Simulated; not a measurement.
# SmB6, PBE: a self-consistent calculation at fixed positions

Program: an electronic-structure code (development build), plane waves with its own PAW datasets. The cell is strained, with displaced atoms. It was generated, and needn't be a real material.

## Input

Lengths are in Å, energies in eV and positions fractional. Keys for the starting density, mixing and convergence are left out.

```yaml
crystal:
  lattice:
    - [4.046904, 0.010901, -0.001917]
    - [0.010901, 4.061732, 0.001322]
    - [-0.001917, 0.001322, 4.083705]
  atoms:
    - { symbol: Sm, position: [0.509059, 0.53081, 0.497107] }
    - { symbol: B, position: [0.990285, 0.980717, 0.29336] }
    - { symbol: B, position: [0.965371, 0.031124, 0.702217] }
    - { symbol: B, position: [0.294421, 0.993127, 0.000171] }
    - { symbol: B, position: [0.725331, 0.944452, 0.99523] }
    - { symbol: B, position: [0.012564, 0.294032, 0.005727] }
    - { symbol: B, position: [0.015468, 0.682819, 0.974243] }
kpoints:
  mp_grid: { grid: [5, 5, 5], shift: [0.5, 0.0, 0.5] }
magnetization:
  spin_polarized: true
scf:
  occupations: { method: fermi_dirac }
hamiltonian:
  pseudopotentials: { kind: paw }
  xc: pbe
basis:
  ecutwfc: 420
```

## Result

- Free energy: -9182.2851 eV per cell, -1311.7550 eV per atom (its zero depends on the PAW datasets)
- Energy extrapolated to zero smearing: -9182.1822 eV per cell
- Valence electrons: 34
- k-points at the start of the run: 63
- Spin: collinear
- Total spin moment of the cell: about 5.7 μB

Electrons near each atom are the smooth valence density's integral over a sphere (radii in Å: Sm 1.40, B 1.15). The spheres may overlap, only waves up to 11 Å⁻¹ are summed, and the values aren't ionic charges. The spin moments are the program's own, from other spheres that don't overlap.

| Atom | Electrons | Spin moment, μB |
|---|---|---|
| Sm 1 | 13.76 | 5.48 |
| B 2 | 3.72 | 0.00 |
| B 3 | 3.75 | 0.00 |
| B 4 | 3.63 | 0.00 |
| B 5 | 3.93 | 0.00 |
| B 6 | 3.80 | 0.00 |
| B 7 | 3.84 | -0.01 |

Long-wave Fourier components of the smooth valence density, as the integral over the cell of the density times exp(-iG·r), in electrons:

| h k l | d, Å | Re | Im |
|---|---|---|---|
| 0 0 1 | 4.084 | -4.13 | 0.09 |
| 0 1 0 | 4.062 | -4.32 | 2.70 |
| 1 0 0 | 4.047 | -3.91 | 0.91 |
| 0 1 1 | 2.881 | 9.35 | -1.04 |
| 0 1 -1 | 2.879 | 8.98 | -1.20 |
| 1 0 -1 | 2.876 | 9.92 | -1.07 |
| 1 1 0 | 2.874 | 8.89 | -1.91 |
| 1 0 1 | 2.873 | 9.48 | -0.51 |
| 1 -1 0 | 2.859 | 9.69 | 1.88 |
| 1 1 -1 | 2.351 | -8.20 | 1.68 |
| 1 1 1 | 2.350 | -8.37 | 1.37 |
| 1 -1 -1 | 2.343 | -7.53 | -0.56 |
| 1 -1 1 | 2.341 | -8.06 | -1.07 |
| 0 0 2 | 2.042 | 6.74 | 0.38 |

This state isn't known to be the ground state. An open f shell has many self-consistent states, and a run often ends in a higher one.
